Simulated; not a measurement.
# Ti3Ni, a composed functional +U: a self-consistent calculation at fixed positions

Program: an electronic-structure code (development build), plane waves with its own PAW datasets. The cell is a known structure type with other elements put in, at an estimated volume. It was generated, and needn't be a real material.

## Input

Lengths are in Å, energies in eV and positions fractional. Keys for the starting density, mixing and convergence are left out.

```yaml
crystal:
  lattice:
    - [3.69864556, 0.0, 0.0]
    - [0.0, 3.69864556, 0.0]
    - [0.0, 0.0, 3.69864556]
  atoms:
    - { symbol: Ti, position: [0.5, 0.5, 0.0] }
    - { symbol: Ti, position: [0.0, 0.5, 0.5] }
    - { symbol: Ti, position: [0.5, 0.0, 0.5] }
    - { symbol: Ni, position: [0.0, 0.0, 0.0] }
kpoints:
  mp_grid: { grid: [5, 5, 5], shift: [0.0, 0.0, 0.0] }
magnetization:
  spin_polarized: false
scf:
  occupations: { method: gaussian, width: 0.1709 }
  lower_state_search: "off"
hamiltonian:
  pseudopotentials: { kind: paw }
  xc: { exchange: r2scan, correlation: pbe }
  hubbard:
    projectors: all-electron-ortho-atomic
    sites: [{ species: Ti, l: d, u_eff: 4.35 }]
basis:
  ecutwfc: 500
```

## Result

- Free energy: -13342.7366 eV per cell, -3335.6842 eV per atom (its zero depends on the PAW datasets)
- Energy extrapolated to zero smearing: -13342.7018 eV per cell
- Valence electrons: 54
- k-points at the start of the run: 10
- Spin: not polarised

Electrons near each atom are the smooth valence density's integral over a sphere (radii in Å: Ti 1.40, Ni 1.38). The spheres may overlap, only waves up to 11 Å⁻¹ are summed, and the values aren't ionic charges.

| Atom | Electrons |
|---|---|
| Ti 1 | 11.43 |
| Ti 2 | 11.43 |
| Ti 3 | 11.43 |
| Ni 4 | 18.30 |

Eigenvalues of the Hubbard occupation matrices (for one spin):

- Ti 1 3d: 0.13 0.30 0.34 0.34 0.41
- Ti 2 3d: 0.13 0.30 0.34 0.34 0.41
- Ti 3 3d: 0.13 0.30 0.34 0.34 0.41

Long-wave Fourier components of the smooth valence density, as its integral over the cell times exp(-iG·r), in electrons:

| h k l | d, Å | Re | Im |
|---|---|---|---|
| 0 0 1 | 3.699 | 6.43 | 0.00 |
| 0 1 0 | 3.699 | 6.43 | 0.00 |
| 1 0 0 | 3.699 | 6.43 | 0.00 |
| 0 1 1 | 2.615 | 6.30 | 0.00 |
| 0 1 -1 | 2.615 | 6.30 | 0.00 |
| 1 0 1 | 2.615 | 6.30 | 0.00 |
| 1 0 -1 | 2.615 | 6.30 | 0.00 |
| 1 1 0 | 2.615 | 6.30 | 0.00 |
| 1 -1 0 | 2.615 | 6.30 | 0.00 |
| 1 1 1 | 2.135 | 26.5 | 0.00 |
| 1 1 -1 | 2.135 | 26.5 | 0.00 |
| 1 -1 1 | 2.135 | 26.5 | 0.00 |
| 1 -1 -1 | 2.135 | 26.5 | 0.00 |
| 0 0 2 | 1.849 | 22.5 | 0.00 |

This state isn't known to be the ground state.
